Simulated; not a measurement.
# Si4Ta4Rh4, a composed functional: a self-consistent calculation at fixed positions

Program: an electronic-structure code (development build), plane waves with its own PAW datasets. The cell matches entry 1522285 of the Crystallography Open Database, at 1.040 times its volume per atom.

## Input

Lengths are in Å, energies in eV and positions fractional. Keys for the starting density, mixing and convergence are left out.

```yaml
crystal:
  lattice:
    - [6.449284, 0.0, 0.0]
    - [0.0, 3.79602, 0.0]
    - [0.0, 0.0, 7.393477]
  atoms:
    - { symbol: Si, position: [0.7788, 0.25, 0.6345] }
    - { symbol: Si, position: [0.7212, 0.75, 0.1345] }
    - { symbol: Si, position: [0.2788, 0.25, 0.8655] }
    - { symbol: Si, position: [0.2212, 0.75, 0.3655] }
    - { symbol: Ta, position: [0.0263, 0.25, 0.1728] }
    - { symbol: Ta, position: [0.4737, 0.75, 0.6728] }
    - { symbol: Ta, position: [0.5263, 0.25, 0.3272] }
    - { symbol: Ta, position: [0.9737, 0.75, 0.8272] }
    - { symbol: Rh, position: [0.1473, 0.25, 0.5659] }
    - { symbol: Rh, position: [0.3527, 0.75, 0.0659] }
    - { symbol: Rh, position: [0.6473, 0.25, 0.9341] }
    - { symbol: Rh, position: [0.8527, 0.75, 0.4341] }
kpoints:
  mp_grid: { grid: [3, 5, 3], shift: [0.0, 0.0, 0.0] }
magnetization:
  spin_polarized: false
scf:
  occupations: { method: cold, width: 0.1544 }
  lower_state_search: "off"
hamiltonian:
  pseudopotentials: { kind: paw }
  xc: { exchange: { rpw86: 0.42, pbe: 0.58 }, correlation: pbesol }
basis:
  ecutwfc: 420
```

## Result

- Free energy: -68207.6680 eV per cell, -5683.9723 eV per atom (its zero depends on the PAW datasets)
- Energy extrapolated to zero smearing: -68207.6713 eV per cell
- Valence electrons: 136
- k-points at the start of the run: 12
- Spin: not polarised

Electrons near each atom are the smooth valence density's integral over a sphere (radii in Å: Si 1.40, Ta 1.40, Rh 1.40). The spheres may overlap, only waves up to 11 Å⁻¹ are summed, and the values aren't ionic charges.

| Atom | Electrons |
|---|---|
| Si 1 | 4.05 |
| Si 2 | 4.05 |
| Si 3 | 4.05 |
| Si 4 | 4.05 |
| Ta 5 | 11.11 |
| Ta 6 | 11.11 |
| Ta 7 | 11.11 |
| Ta 8 | 11.11 |
| Rh 9 | 16.64 |
| Rh 10 | 16.64 |
| Rh 11 | 16.64 |
| Rh 12 | 16.64 |

Long-wave Fourier components of the smooth valence density, as its integral over the cell times exp(-iG·r), in electrons:

| h k l | d, Å | Re | Im |
|---|---|---|---|
| 1 0 1 | 4.860 | -14.2 | 0.00 |
| 1 0 -1 | 4.860 | -14.2 | 0.00 |
| 0 0 2 | 3.697 | 14.6 | 0.00 |
| 0 1 1 | 3.377 | -2.89 | 0.00 |
| 0 1 -1 | 3.377 | 2.89 | 0.00 |
| 2 0 0 | 3.225 | 9.18 | 0.00 |
| 1 0 2 | 3.207 | -25.3 | 0.00 |
| 1 0 -2 | 3.207 | 25.3 | 0.00 |
| 1 1 1 | 2.992 | 26.4 | 0.00 |
| 1 1 -1 | 2.992 | 26.4 | 0.00 |
| 1 -1 1 | 2.992 | -26.4 | 0.00 |
| 1 -1 -1 | 2.992 | -26.4 | 0.00 |
| 2 0 1 | 2.956 | 7.90 | 0.00 |
| 2 0 -1 | 2.956 | -7.90 | 0.00 |

This state isn't known to be the ground state.
